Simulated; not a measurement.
# Ni3Si, HSE06: a self-consistent calculation at fixed positions

Program: an electronic-structure code (development build), plane waves with its own PAW datasets. The cell is a known structure type with other elements put in, at an estimated volume. It was generated, and needn't be a real material.

## Input

Lengths are in Å, energies in eV and positions fractional. Keys for the starting density, mixing and convergence are left out.

```yaml
crystal:
  lattice:
    - [0.0, 2.736665, 2.736665]
    - [2.736665, 0.0, 2.736665]
    - [2.736665, 2.736665, 0.0]
  atoms:
    - { symbol: Ni, position: [0.5, 0.5, 0.5] }
    - { symbol: Ni, position: [0.25, 0.25, 0.25] }
    - { symbol: Ni, position: [0.75, 0.75, 0.75] }
    - { symbol: Si, position: [0.0, 0.0, 0.0] }
kpoints:
  mp_grid: { grid: [3, 3, 3], shift: [0, 0, 0] }
magnetization:
  spin_polarized: false
scf:
  occupations: { method: fermi_dirac }
hamiltonian:
  pseudopotentials: { kind: paw }
  xc: hse06
basis:
  ecutwfc: 420
```

## Result

The hybrid ran on the mesh above. Its free energy and density were then corrected to a 6×6×6 mesh, by adding the change that a PBE run showed between the two meshes.

- Free energy: -18150.6368 eV per cell, -4537.6592 eV per atom (its zero depends on the PAW datasets)
- Valence electrons: 58
- k-points at the start of the run: 4
- Spin: not polarised

Electrons near each atom are the smooth valence density's integral over a sphere (radii in Å: Ni 1.38, Si 1.40). The spheres may overlap, only waves up to 11 Å⁻¹ are summed, and the values aren't ionic charges.

| Atom | Electrons |
|---|---|
| Ni 1 | 18.23 |
| Ni 2 | 18.31 |
| Ni 3 | 18.31 |
| Si 4 | 3.80 |

Long-wave Fourier components of the smooth valence density, as its integral over the cell times exp(-iG·r), in electrons:

| h k l | d, Å | Re | Im |
|---|---|---|---|
| 1 1 1 | 3.160 | -12.8 | 0.00 |
| 0 0 1 | 3.160 | -12.8 | 0.00 |
| 0 1 0 | 3.160 | -12.8 | 0.00 |
| 1 0 0 | 3.160 | -12.8 | 0.00 |
| 0 1 1 | 2.737 | -12.3 | 0.00 |
| 1 0 1 | 2.737 | -12.3 | 0.00 |
| 1 1 0 | 2.737 | -12.3 | 0.00 |
| 1 2 1 | 1.935 | 30.6 | 0.00 |
| 2 1 1 | 1.935 | 30.6 | 0.00 |
| 0 1 -1 | 1.935 | 30.6 | 0.00 |
| 1 0 -1 | 1.935 | 30.6 | 0.00 |
| 1 1 2 | 1.935 | 30.6 | 0.00 |
| 1 -1 0 | 1.935 | 30.6 | 0.00 |
| 0 1 2 | 1.650 | -8.99 | 0.00 |

This state isn't known to be the ground state.
